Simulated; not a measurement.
# Cs2MoBr6Na, LDA: a self-consistent calculation at fixed positions

Program: an electronic-structure code (development build), plane waves with its own PAW datasets. The cell is a known structure type with other elements put in, at an estimated volume. It was generated, and needn't be a real material.

## Input

Lengths are in Å, energies in eV and positions fractional. Keys for the starting density, mixing and convergence are left out.

```yaml
crystal:
  lattice:
    - [0.0, 5.457101, 5.457101]
    - [5.457101, 0.0, 5.457101]
    - [5.457101, 5.457101, 0.0]
  atoms:
    - { symbol: Cs, position: [0.75, 0.75, 0.75] }
    - { symbol: Cs, position: [0.25, 0.25, 0.25] }
    - { symbol: Mo, position: [0.5, 0.5, 0.5] }
    - { symbol: Br, position: [0.26496, 0.73504, 0.73504] }
    - { symbol: Br, position: [0.73504, 0.26496, 0.73504] }
    - { symbol: Br, position: [0.73504, 0.26496, 0.26496] }
    - { symbol: Br, position: [0.26496, 0.73504, 0.26496] }
    - { symbol: Br, position: [0.73504, 0.73504, 0.26496] }
    - { symbol: Br, position: [0.26496, 0.26496, 0.73504] }
    - { symbol: Na, position: [0.0, 0.0, 0.0] }
kpoints:
  mp_grid: { grid: [3, 3, 3], shift: [0.0, 0.0, 0.0] }
magnetization:
  spin_polarized: false
scf:
  occupations: { method: fermi_dirac }
  lower_state_search: "off"
hamiltonian:
  pseudopotentials: { kind: paw }
  xc: lda
basis:
  ecutwfc: 420
```

## Result

- Free energy: -33494.1402 eV per cell, -3349.4140 eV per atom (its zero depends on the PAW datasets)
- Energy extrapolated to zero smearing: -33493.9699 eV per cell
- Valence electrons: 83
- k-points at the start of the run: 4
- Spin: not polarised

Electrons near each atom are the smooth valence density's integral over a sphere (radii in Å: Cs 1.40, Mo 1.40, Br 1.40, Na 1.40). The spheres may overlap, only waves up to 11 Å⁻¹ are summed, and the values aren't ionic charges.

| Atom | Electrons |
|---|---|
| Cs 1 | 6.66 |
| Cs 2 | 6.66 |
| Mo 3 | 12.51 |
| Br 4 | 6.11 |
| Br 5 | 6.11 |
| Br 6 | 6.11 |
| Br 7 | 6.11 |
| Br 8 | 6.11 |
| Br 9 | 6.11 |
| Na 10 | 8.26 |

Long-wave Fourier components of the smooth valence density, as its integral over the cell times exp(-iG·r), in electrons:

| h k l | d, Å | Re | Im |
|---|---|---|---|
| 0 0 1 | 6.301 | -7.08 | 0.00 |
| 0 1 0 | 6.301 | -7.08 | 0.00 |
| 1 0 0 | 6.301 | -7.08 | 0.00 |
| 1 1 1 | 6.301 | -7.08 | 0.00 |
| 0 1 1 | 5.457 | 17.9 | 0.00 |
| 1 0 1 | 5.457 | 17.9 | 0.00 |
| 1 1 0 | 5.457 | 17.9 | 0.00 |
| 0 1 -1 | 3.859 | 17.5 | 0.00 |
| 1 0 -1 | 3.859 | 17.5 | 0.00 |
| 1 1 2 | 3.859 | 17.5 | 0.00 |
| 1 2 1 | 3.859 | 17.5 | 0.00 |
| 1 -1 0 | 3.859 | 17.5 | 0.00 |
| 2 1 1 | 3.859 | 17.5 | 0.00 |
| 1 1 -1 | 3.291 | -0.89 | 0.00 |

This state isn't known to be the ground state.
